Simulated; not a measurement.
# Bi2O4ClEu, PBE: a self-consistent calculation at fixed positions

Program: an electronic-structure code (development build), plane waves with its own PAW datasets. The cell is strained, with displaced atoms. It was generated, and needn't be a real material.

## Input

Lengths are in Å, energies in eV and positions fractional. Keys for the starting density, mixing and convergence are left out.

```yaml
crystal:
  lattice:
    - [3.803439, -0.06558, -0.096923]
    - [-0.06558, 3.830501, -0.101039]
    - [-0.223102, -0.232576, 9.281855]
  atoms:
    - { symbol: Bi, position: [0.52726, 0.482197, 0.710806] }
    - { symbol: Bi, position: [0.487299, 0.521334, 0.282527] }
    - { symbol: O, position: [0.486058, 0.016677, 0.844536] }
    - { symbol: O, position: [0.037121, 0.488546, 0.840596] }
    - { symbol: O, position: [0.503091, 0.986943, 0.159328] }
    - { symbol: O, position: [0.000228, 0.504872, 0.159866] }
    - { symbol: Cl, position: [0.986318, 0.013191, 0.50114] }
    - { symbol: Eu, position: [0.998401, 0.98008, 0.99606] }
kpoints:
  mp_grid: { grid: [5, 5, 2], shift: [0.0, 0.0, 0.5] }
magnetization:
  spin_polarized: true
scf:
  occupations: { method: fermi_dirac }
hamiltonian:
  pseudopotentials: { kind: paw }
  xc: pbe
basis:
  ecutwfc: 420
```

## Result

- Free energy: -36912.9802 eV per cell, -4614.1225 eV per atom (its zero depends on the PAW datasets)
- Energy extrapolated to zero smearing: -36912.9119 eV per cell
- Valence electrons: 78
- k-points at the start of the run: 25
- Spin: collinear
- Total spin moment of the cell: about 6.0 μB

Electrons near each atom are the smooth valence density's integral over a sphere (radii in Å: Bi 1.40, O 0.95, Cl 1.28, Eu 1.40). The spheres may overlap, only waves up to 11 Å⁻¹ are summed, and the values aren't ionic charges. The spin moments are the program's own, from other spheres that don't overlap.

| Atom | Electrons | Spin moment, μB |
|---|---|---|
| Bi 1 | 12.69 | 0.00 |
| Bi 2 | 12.78 | 0.00 |
| O 3 | 5.67 | -0.05 |
| O 4 | 5.68 | -0.05 |
| O 5 | 5.69 | -0.05 |
| O 6 | 5.70 | -0.04 |
| Cl 7 | 6.20 | 0.00 |
| Eu 8 | 14.79 | 5.98 |

Long-wave Fourier components of the smooth valence density, as the integral over the cell of the density times exp(-iG·r), in electrons:

| h k l | d, Å | Re | Im |
|---|---|---|---|
| 0 0 1 | 9.263 | 15.8 | 0.21 |
| 0 0 2 | 4.632 | -10.4 | -0.14 |
| 0 1 0 | 3.825 | -3.04 | 0.94 |
| 1 0 0 | 3.798 | -2.99 | -0.13 |
| 0 1 -1 | 3.603 | 7.63 | 1.26 |
| 1 0 -1 | 3.579 | 11.5 | -1.79 |
| 0 1 1 | 3.471 | 14.0 | 1.83 |
| 1 0 1 | 3.453 | 9.75 | -0.85 |
| 0 0 3 | 3.088 | -1.98 | 1.82 |
| 0 1 -2 | 3.029 | 27.2 | -0.26 |
| 1 0 -2 | 3.013 | 24.7 | -0.43 |
| 0 1 2 | 2.876 | 26.4 | 1.81 |
| 1 0 2 | 2.866 | 27.8 | 1.07 |
| 1 -1 0 | 2.745 | 8.86 | -0.21 |

This state isn't known to be the ground state.
